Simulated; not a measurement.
# Mn2Ir2, PBE: a self-consistent calculation at fixed positions

Program: an electronic-structure code (development build), plane waves with its own PAW datasets. The cell matches entry 1537920 of the Crystallography Open Database, at 1.033 times its volume per atom.

## Input

Lengths are in Å, energies in eV and positions fractional. Keys for the starting density, mixing and convergence are left out.

```yaml
crystal:
  lattice:
    - [3.897497, 0.0, 0.0]
    - [0.0, 3.897497, 0.0]
    - [0.0, 0.0, 3.68316]
  atoms:
    - { symbol: Mn, position: [0.0, 0.5, 0.5] }
    - { symbol: Mn, position: [0.5, 0.0, 0.5] }
    - { symbol: Ir, position: [0.0, 0.0, 0.0] }
    - { symbol: Ir, position: [0.5, 0.5, 0.0] }
kpoints:
  mp_grid: { grid: [5, 5, 5], shift: [0.5, 0.5, 0.5] }
magnetization:
  spin_polarized: false
scf:
  occupations: { method: fermi_dirac }
  lower_state_search: "off"
hamiltonian:
  pseudopotentials: { kind: paw }
  xc: pbe
basis:
  ecutwfc: 420
```

## Result

- Free energy: -31668.3203 eV per cell, -7917.0801 eV per atom (its zero depends on the PAW datasets)
- Energy extrapolated to zero smearing: -31668.1949 eV per cell
- Valence electrons: 64
- k-points at the start of the run: 18
- Spin: not polarised

Electrons near each atom are the smooth valence density's integral over a sphere (radii in Å: Mn 1.40, Ir 1.40). The spheres may overlap, only waves up to 11 Å⁻¹ are summed, and the values aren't ionic charges.

| Atom | Electrons |
|---|---|
| Mn 1 | 14.69 |
| Mn 2 | 14.69 |
| Ir 3 | 16.02 |
| Ir 4 | 16.02 |

Long-wave Fourier components of the smooth valence density, as its integral over the cell times exp(-iG·r), in electrons:

| h k l | d, Å | Re | Im |
|---|---|---|---|
| 0 0 1 | 3.683 | 0.28 | 0.00 |
| 1 1 0 | 2.756 | -1.52 | 0.00 |
| 1 -1 0 | 2.756 | -1.52 | 0.00 |
| 1 1 1 | 2.207 | 29.7 | 0.00 |
| 1 1 -1 | 2.207 | 29.7 | 0.00 |
| 1 -1 1 | 2.207 | 29.7 | 0.00 |
| 1 -1 -1 | 2.207 | 29.7 | 0.00 |
| 0 2 0 | 1.949 | 25.2 | 0.00 |
| 2 0 0 | 1.949 | 25.2 | 0.00 |
| 0 0 2 | 1.842 | 23.1 | 0.00 |
| 0 2 1 | 1.722 | -4.23 | 0.00 |
| 0 2 -1 | 1.722 | -4.23 | 0.00 |
| 2 0 1 | 1.722 | -4.23 | 0.00 |
| 2 0 -1 | 1.722 | -4.23 | 0.00 |

This state isn't known to be the ground state.
